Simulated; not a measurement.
# Li2CaF8Hf, PBE: a self-consistent calculation at fixed positions

Program: an electronic-structure code (development build), plane waves with its own PAW datasets. The cell is strained, with displaced atoms. It was generated, and needn't be a real material.

## Input

Lengths are in Å, energies in eV and positions fractional. Keys for the starting density, mixing and convergence are left out.

```yaml
crystal:
  lattice:
    - [-0.037846, 5.222579, -0.085211]
    - [5.155584, -0.037846, 0.189928]
    - [2.363135, 2.680182, -5.172821]
  atoms:
    - { symbol: Li, position: [0.512465, 0.491245, 0.999864] }
    - { symbol: Ca, position: [0.004823, 0.988989, 0.005026] }
    - { symbol: F, position: [0.564945, 0.706305, 0.172816] }
    - { symbol: F, position: [0.298835, 0.734231, 0.828398] }
    - { symbol: F, position: [0.257958, 0.131364, 0.186484] }
    - { symbol: F, position: [0.888158, 0.447137, 0.821415] }
    - { symbol: F, position: [0.001599, 0.620159, 0.360934] }
    - { symbol: F, position: [0.398477, 0.358695, 0.648398] }
    - { symbol: F, position: [0.624852, 0.006048, 0.369519] }
    - { symbol: F, position: [0.966207, 0.997346, 0.640305] }
    - { symbol: Hf, position: [0.262365, 0.759395, 0.485954] }
    - { symbol: Li, position: [0.741066, 0.24349, 0.502318] }
kpoints:
  mp_grid: { grid: [4, 4, 4], shift: [0.5, 0.0, 0.5] }
magnetization:
  spin_polarized: false
scf:
  occupations: { method: gaussian, width: 0.0856 }
hamiltonian:
  pseudopotentials: { kind: paw }
  xc: pbe
basis:
  ecutwfc: 420
```

## Result

- Free energy: -24434.5846 eV per cell, -2036.2154 eV per atom (its zero depends on the PAW datasets)
- Energy extrapolated to zero smearing: -24434.5846 eV per cell
- Valence electrons: 98
- k-points at the start of the run: 32
- Spin: not polarised

Electrons near each atom are the smooth valence density's integral over a sphere (radii in Å: Li 1.40, Ca 1.40, F 0.96, Hf 1.40). The spheres may overlap, only waves up to 11 Å⁻¹ are summed, and the values aren't ionic charges.

| Atom | Electrons |
|---|---|
| Li 1 | 3.64 |
| Ca 2 | 8.56 |
| F 3 | 6.79 |
| F 4 | 6.75 |
| F 5 | 6.75 |
| F 6 | 6.74 |
| F 7 | 6.75 |
| F 8 | 6.74 |
| F 9 | 6.81 |
| F 10 | 6.75 |
| Hf 11 | 24.24 |
| Li 12 | 3.52 |

Long-wave Fourier components of the smooth valence density, as its integral over the cell times exp(-iG·r), in electrons:

| h k l | d, Å | Re | Im |
|---|---|---|---|
| 0 0 1 | 5.212 | -19.2 | -1.69 |
| 0 1 0 | 4.755 | 6.51 | 24.4 |
| 1 0 1 | 4.729 | 4.72 | 22.0 |
| 1 0 0 | 4.608 | 3.12 | -22.7 |
| 0 1 1 | 4.484 | 5.01 | -23.0 |
| 1 -1 0 | 3.688 | -13.0 | -0.40 |
| 1 1 1 | 3.641 | -14.2 | 1.97 |
| 1 -1 1 | 3.124 | 24.5 | -0.39 |
| 1 1 0 | 3.027 | 22.1 | -2.28 |
| 0 1 -1 | 2.984 | -7.13 | -4.95 |
| 1 1 2 | 2.944 | 24.7 | -0.22 |
| 1 0 2 | 2.937 | -0.10 | -5.03 |
| 1 -1 -1 | 2.908 | 23.0 | -0.58 |
| 1 0 -1 | 2.850 | 0.79 | 5.29 |

This state isn't known to be the ground state.
